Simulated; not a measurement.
# K2H2Cl4, a composed functional: a self-consistent calculation at fixed positions

Program: an electronic-structure code (development build), plane waves with its own PAW datasets. The cell is a known structure type with other elements put in, then strained and with its atoms displaced. It was generated, and needn't be a real material.

## Input

Lengths are in Å, energies in eV and positions fractional. Keys for the starting density, mixing and convergence are left out.

```yaml
crystal:
  lattice:
    - [-3.251051, 3.10227, 4.018159]
    - [3.21611, -3.170608, 4.045965]
    - [3.168477, 3.088035, -4.075057]
  atoms:
    - { symbol: K, position: [0.236285, 0.251609, 0.991682] }
    - { symbol: K, position: [0.745178, 0.758079, 0.001138] }
    - { symbol: H, position: [0.509437, 0.990601, 0.495698] }
    - { symbol: H, position: [0.992681, 0.489935, 0.489599] }
    - { symbol: Cl, position: [0.635094, 0.144915, 0.790341] }
    - { symbol: Cl, position: [0.124867, 0.358396, 0.485543] }
    - { symbol: Cl, position: [0.369869, 0.841937, 0.22312] }
    - { symbol: Cl, position: [0.855881, 0.628369, 0.508881] }
kpoints:
  mp_grid: { grid: [4, 4, 4], shift: [0.0, 0.0, 0.0] }
magnetization:
  spin_polarized: false
scf:
  occupations: { method: gaussian, width: 0.2131 }
  lower_state_search: "off"
hamiltonian:
  pseudopotentials: { kind: paw }
  xc: { exchange: r2scan, correlation: pbe }
basis:
  ecutwfc: 500
```

## Result

- Free energy: -7457.3104 eV per cell, -932.1638 eV per atom (its zero depends on the PAW datasets)
- Energy extrapolated to zero smearing: -7457.3104 eV per cell
- Valence electrons: 48
- k-points at the start of the run: 36
- Spin: not polarised

Electrons near each atom are the smooth valence density's integral over a sphere (radii in Å: K 1.40, H 0.66, Cl 1.28). The spheres may overlap, only waves up to 11 Å⁻¹ are summed, and the values aren't ionic charges.

| Atom | Electrons |
|---|---|
| K 1 | 7.84 |
| K 2 | 7.84 |
| H 3 | 1.17 |
| H 4 | 1.26 |
| Cl 5 | 6.56 |
| Cl 6 | 6.66 |
| Cl 7 | 6.63 |
| Cl 8 | 6.62 |

Long-wave Fourier components of the smooth valence density, as its integral over the cell times exp(-iG·r), in electrons:

| h k l | d, Å | Re | Im |
|---|---|---|---|
| 1 0 -1 | 5.027 | -0.29 | -0.16 |
| 0 1 0 | 4.982 | -0.63 | -0.06 |
| 0 1 -1 | 4.952 | 0.34 | -0.50 |
| 1 0 0 | 4.867 | 0.26 | 0.70 |
| 1 -1 0 | 4.503 | 2.69 | 1.88 |
| 0 0 1 | 4.385 | 3.57 | -0.02 |
| 1 1 -1 | 4.031 | 8.37 | 1.43 |
| 1 -1 -1 | 3.191 | 7.76 | 0.64 |
| 1 -1 1 | 3.094 | 10.4 | 1.19 |
| 0 2 -1 | 3.013 | -17.9 | -0.10 |
| 1 1 -2 | 2.996 | -16.8 | -0.11 |
| 2 0 -1 | 2.994 | -16.8 | -0.81 |
| 1 1 0 | 2.940 | -16.4 | -1.01 |
| 2 -1 -1 | 2.702 | -8.16 | -0.16 |

This state isn't known to be the ground state.
